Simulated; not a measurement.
# Fe8Lu4, r2SCAN: a self-consistent calculation at fixed positions

Program: an electronic-structure code (development build), plane waves with its own PAW datasets. The cell is a known structure type with other elements put in, then strained and with its atoms displaced. It was generated, and needn't be a real material.

## Input

Lengths are in Å, energies in eV and positions fractional. Keys for the starting density, mixing and convergence are left out.

```yaml
crystal:
  lattice:
    - [5.956649, 0.027393, -0.006866]
    - [-2.954602, 5.134154, -0.056768]
    - [-0.011125, -0.112628, 9.466068]
  atoms:
    - { symbol: Fe, position: [0.839864, 0.690477, 0.252774] }
    - { symbol: Fe, position: [0.212863, 0.878291, 0.762719] }
    - { symbol: Fe, position: [0.315014, 0.152907, 0.267201] }
    - { symbol: Fe, position: [0.200938, 0.393002, 0.751586] }
    - { symbol: Fe, position: [0.891424, 0.243976, 0.255541] }
    - { symbol: Fe, position: [0.676685, 0.787687, 0.740446] }
    - { symbol: Lu, position: [0.314673, 0.681202, 0.075312] }
    - { symbol: Lu, position: [0.680498, 0.350618, 0.566091] }
    - { symbol: Lu, position: [0.242529, 0.636789, 0.417346] }
    - { symbol: Lu, position: [0.66961, 0.346877, 0.953981] }
    - { symbol: Fe, position: [0.9892, 0.021292, 0.997282] }
    - { symbol: Fe, position: [0.943723, 0.020883, 0.490524] }
kpoints:
  mp_grid: { grid: [4, 4, 2], shift: [0.5, 0.5, 0.0] }
magnetization:
  spin_polarized: false
scf:
  occupations: { method: gaussian, width: 0.2556 }
  lower_state_search: "off"
hamiltonian:
  pseudopotentials: { kind: paw }
  xc: r2scan
basis:
  ecutwfc: 500
```

## Result

- Free energy: -94840.1550 eV per cell, -7903.3463 eV per atom (its zero depends on the PAW datasets)
- Energy extrapolated to zero smearing: -94839.5545 eV per cell
- Valence electrons: 228
- k-points at the start of the run: 16
- Spin: not polarised

Electrons near each atom are the smooth valence density's integral over a sphere (radii in Å: Fe 1.40, Lu 1.40). The spheres may overlap, only waves up to 11 Å⁻¹ are summed, and the values aren't ionic charges.

| Atom | Electrons |
|---|---|
| Fe 1 | 15.13 |
| Fe 2 | 15.03 |
| Fe 3 | 15.08 |
| Fe 4 | 15.06 |
| Fe 5 | 15.26 |
| Fe 6 | 15.10 |
| Lu 7 | 22.62 |
| Lu 8 | 22.61 |
| Lu 9 | 22.73 |
| Lu 10 | 22.58 |
| Fe 11 | 15.02 |
| Fe 12 | 15.10 |

Long-wave Fourier components of the smooth valence density, as the integral over the cell of the density times exp(-iG·r), in electrons:

| h k l | d, Å | Re | Im |
|---|---|---|---|
| 0 0 1 | 9.464 | -0.44 | -6.92 |
| 1 0 0 | 5.176 | 14.8 | -3.80 |
| 0 1 0 | 5.147 | -13.9 | -0.74 |
| 1 -1 0 | 5.135 | -8.59 | -1.45 |
| 0 0 2 | 4.732 | -0.53 | 4.45 |
| 1 0 -1 | 4.568 | 1.42 | 11.4 |
| 0 1 -1 | 4.567 | 2.20 | 2.59 |
| 1 -1 1 | 4.532 | 6.46 | 6.24 |
| 1 0 1 | 4.515 | -17.6 | -18.7 |
| 1 -1 -1 | 4.495 | -2.92 | -11.2 |
| 0 1 1 | 4.477 | 4.99 | 4.24 |
| 0 1 -2 | 3.525 | -9.25 | -13.5 |
| 1 0 -2 | 3.517 | -15.5 | 5.82 |
| 1 -1 2 | 3.497 | -16.3 | -0.92 |

This state isn't known to be the ground state. Spin polarisation was switched off, and a magnetic state may lie much lower.
